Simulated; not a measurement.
# Zn2Sc2, PBEsol: a self-consistent calculation at fixed positions

Program: an electronic-structure code (development build), plane waves with its own PAW datasets. The cell is strained, with displaced atoms. It was generated, and needn't be a real material.

## Input

Lengths are in Å, energies in eV and positions fractional. Keys for the starting density, mixing and convergence are left out.

```yaml
crystal:
  lattice:
    - [6.560571, -0.010397, -0.04437]
    - [-0.005199, 3.328786, -0.048446]
    - [-0.022185, -0.048446, 3.316041]
  atoms:
    - { symbol: Zn, position: [0.26731, 0.50418, 0.503373] }
    - { symbol: Zn, position: [0.751639, 0.479647, 0.515956] }
    - { symbol: Sc, position: [0.000509, 0.998881, 0.999748] }
    - { symbol: Sc, position: [0.517652, 0.035031, 0.033022] }
kpoints:
  mp_grid: { grid: [3, 5, 5], shift: [0.5, 0.5, 0.0] }
magnetization:
  spin_polarized: false
scf:
  occupations: { method: fermi_dirac }
  lower_state_search: "off"
hamiltonian:
  pseudopotentials: { kind: paw }
  xc: pbesol
basis:
  ecutwfc: 420
```

## Result

- Free energy: -10786.0127 eV per cell, -2696.5032 eV per atom (its zero depends on the PAW datasets)
- Energy extrapolated to zero smearing: -10785.9530 eV per cell
- Valence electrons: 46
- k-points at the start of the run: 38
- Spin: not polarised

Electrons near each atom are the smooth valence density's integral over a sphere (radii in Å: Zn 1.40, Sc 1.40). The spheres may overlap, only waves up to 11 Å⁻¹ are summed, and the values aren't ionic charges.

| Atom | Electrons |
|---|---|
| Zn 1 | 11.33 |
| Zn 2 | 11.43 |
| Sc 3 | 9.51 |
| Sc 4 | 9.58 |

Long-wave Fourier components of the smooth valence density, as its integral over the cell times exp(-iG·r), in electrons:

| h k l | d, Å | Re | Im |
|---|---|---|---|
| 1 0 0 | 6.560 | -1.03 | 1.10 |
| 0 1 0 | 3.328 | -4.28 | -2.39 |
| 0 0 1 | 3.315 | -4.31 | -0.32 |
| 2 0 0 | 3.280 | -4.18 | 0.56 |
| 1 0 -1 | 2.975 | 1.52 | -0.63 |
| 1 -1 0 | 2.972 | -0.45 | -0.70 |
| 1 1 0 | 2.964 | 2.46 | 2.04 |
| 1 0 1 | 2.942 | 0.47 | 1.92 |
| 0 1 -1 | 2.384 | 24.4 | 1.57 |
| 2 0 -1 | 2.347 | 24.1 | -0.94 |
| 2 -1 0 | 2.340 | 23.9 | -2.50 |
| 2 1 0 | 2.332 | 23.3 | -3.05 |
| 2 0 1 | 2.316 | 23.2 | -4.58 |
| 0 1 1 | 2.315 | 23.5 | -2.10 |

This state isn't known to be the ground state.
